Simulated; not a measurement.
# K4Ge2As4, PBE: a self-consistent calculation at fixed positions

Program: an electronic-structure code (development build), plane waves with its own PAW datasets. The cell matches entry 1008520 of the Crystallography Open Database, at 0.992 times its volume per atom.

## Input

Lengths are in Å, energies in eV and positions fractional. Keys for the starting density, mixing and convergence are left out.

```yaml
crystal:
  lattice:
    - [0.0, 0.0, 6.5297]
    - [6.627426, -3.504179, 3.26485]
    - [6.627426, 3.504179, -3.26485]
  atoms:
    - { symbol: K, position: [0.337, 0.0186, 0.6926] }
    - { symbol: K, position: [0.663, 0.9814, 0.3074] }
    - { symbol: K, position: [0.163, 0.6926, 0.0186] }
    - { symbol: K, position: [0.837, 0.3074, 0.9814] }
    - { symbol: Ge, position: [0.25, 0.5, 0.5] }
    - { symbol: Ge, position: [0.75, 0.5, 0.5] }
    - { symbol: As, position: [0.3269, 0.7761, 0.4299] }
    - { symbol: As, position: [0.6731, 0.2239, 0.5701] }
    - { symbol: As, position: [0.1731, 0.4299, 0.7761] }
    - { symbol: As, position: [0.8269, 0.5701, 0.2239] }
kpoints:
  mp_grid: { grid: [4, 3, 3], shift: [0.5, 0.0, 0.0] }
magnetization:
  spin_polarized: false
scf:
  occupations: { method: fermi_dirac }
  lower_state_search: "off"
hamiltonian:
  pseudopotentials: { kind: paw }
  xc: pbe
basis:
  ecutwfc: 420
```

## Result

- Free energy: -34169.6452 eV per cell, -3416.9645 eV per atom (its zero depends on the PAW datasets)
- Energy extrapolated to zero smearing: -34169.6431 eV per cell
- Valence electrons: 124
- k-points at the start of the run: 12
- Spin: not polarised

Electrons near each atom are the smooth valence density's integral over a sphere (radii in Å: K 1.40, Ge 1.40, As 1.40). The spheres may overlap, only waves up to 11 Å⁻¹ are summed, and the values aren't ionic charges.

| Atom | Electrons |
|---|---|
| K 1 | 7.82 |
| K 2 | 7.82 |
| K 3 | 7.82 |
| K 4 | 7.82 |
| Ge 5 | 13.11 |
| Ge 6 | 13.11 |
| As 7 | 14.13 |
| As 8 | 14.13 |
| As 9 | 14.13 |
| As 10 | 14.13 |

Long-wave Fourier components of the smooth valence density, as its integral over the cell times exp(-iG·r), in electrons:

| h k l | d, Å | Re | Im |
|---|---|---|---|
| 0 1 1 | 6.627 | 33.1 | 0.00 |
| 0 0 1 | 6.196 | -35.6 | 0.00 |
| 0 1 0 | 6.196 | -35.6 | 0.00 |
| 1 0 -2 | 3.876 | -19.7 | 0.00 |
| 1 1 1 | 3.876 | -19.7 | 0.00 |
| 1 2 0 | 3.876 | 19.7 | 0.00 |
| 1 -1 -1 | 3.876 | 19.7 | 0.00 |
| 0 1 2 | 3.737 | -24.7 | 0.00 |
| 0 2 1 | 3.737 | -24.7 | 0.00 |
| 0 1 -1 | 3.504 | -14.7 | 0.00 |
| 0 2 2 | 3.314 | -35.4 | 0.00 |
| 2 1 -1 | 3.265 | 44.8 | 0.00 |
| 0 0 2 | 3.098 | 15.3 | 0.00 |
| 0 2 0 | 3.098 | 15.3 | 0.00 |

This state isn't known to be the ground state.
